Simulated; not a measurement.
# Zn2Br4, PBE: a self-consistent calculation at fixed positions

Program: an electronic-structure code (development build), plane waves with its own PAW datasets. The cell is strained, with displaced atoms. It was generated, and needn't be a real material.

## Input

Lengths are in Å, energies in eV and positions fractional. Keys for the starting density, mixing and convergence are left out.

```yaml
crystal:
  lattice:
    - [5.773083, 3.391103, -0.035958]
    - [-1.951931, 3.438856, 0.075807]
    - [-0.075218, -2.19658, 5.96389]
  atoms:
    - { symbol: Zn, position: [0.993345, 0.018952, 0.023315] }
    - { symbol: Zn, position: [0.472975, 0.564397, 0.003883] }
    - { symbol: Br, position: [0.133102, 0.390739, 0.767099] }
    - { symbol: Br, position: [0.611334, 0.854592, 0.774571] }
    - { symbol: Br, position: [0.403647, 0.145011, 0.269374] }
    - { symbol: Br, position: [0.868098, 0.662044, 0.2405] }
kpoints:
  mp_grid: { grid: [3, 5, 3], shift: [0.0, 0.0, 0.0] }
magnetization:
  spin_polarized: false
scf:
  occupations: { method: fermi_dirac }
  lower_state_search: "off"
hamiltonian:
  pseudopotentials: { kind: paw }
  xc: pbe
basis:
  ecutwfc: 420
```

## Result

- Free energy: -17775.2391 eV per cell, -2962.5398 eV per atom (its zero depends on the PAW datasets)
- Energy extrapolated to zero smearing: -17775.2391 eV per cell
- Valence electrons: 52
- k-points at the start of the run: 23
- Spin: not polarised

Electrons near each atom are the smooth valence density's integral over a sphere (radii in Å: Zn 1.40, Br 1.40). The spheres may overlap, only waves up to 11 Å⁻¹ are summed, and the values aren't ionic charges.

| Atom | Electrons |
|---|---|
| Zn 1 | 10.89 |
| Zn 2 | 11.12 |
| Br 3 | 6.07 |
| Br 4 | 6.11 |
| Br 5 | 6.06 |
| Br 6 | 6.08 |

Long-wave Fourier components of the smooth valence density, as its integral over the cell times exp(-iG·r), in electrons:

| h k l | d, Å | Re | Im |
|---|---|---|---|
| 1 0 0 | 6.568 | -1.31 | -0.97 |
| 0 0 1 | 5.992 | 22.3 | -1.85 |
| 1 0 -1 | 4.928 | -0.88 | 0.37 |
| 1 0 1 | 4.053 | 1.56 | -1.60 |
| 0 1 0 | 3.797 | 0.39 | 3.50 |
| 0 1 -1 | 3.709 | 0.63 | 5.47 |
| 1 1 -1 | 3.348 | 14.8 | -1.30 |
| 1 -1 0 | 3.346 | 16.8 | 6.31 |
| 2 0 0 | 3.284 | 18.0 | 3.48 |
| 1 1 0 | 3.232 | 4.34 | -1.31 |
| 2 0 -1 | 3.148 | 4.16 | 4.68 |
| 1 -1 1 | 3.124 | 3.83 | 4.95 |
| 0 0 2 | 2.996 | 5.41 | -1.02 |
| 1 0 -2 | 2.950 | -0.24 | 1.77 |

This state isn't known to be the ground state.
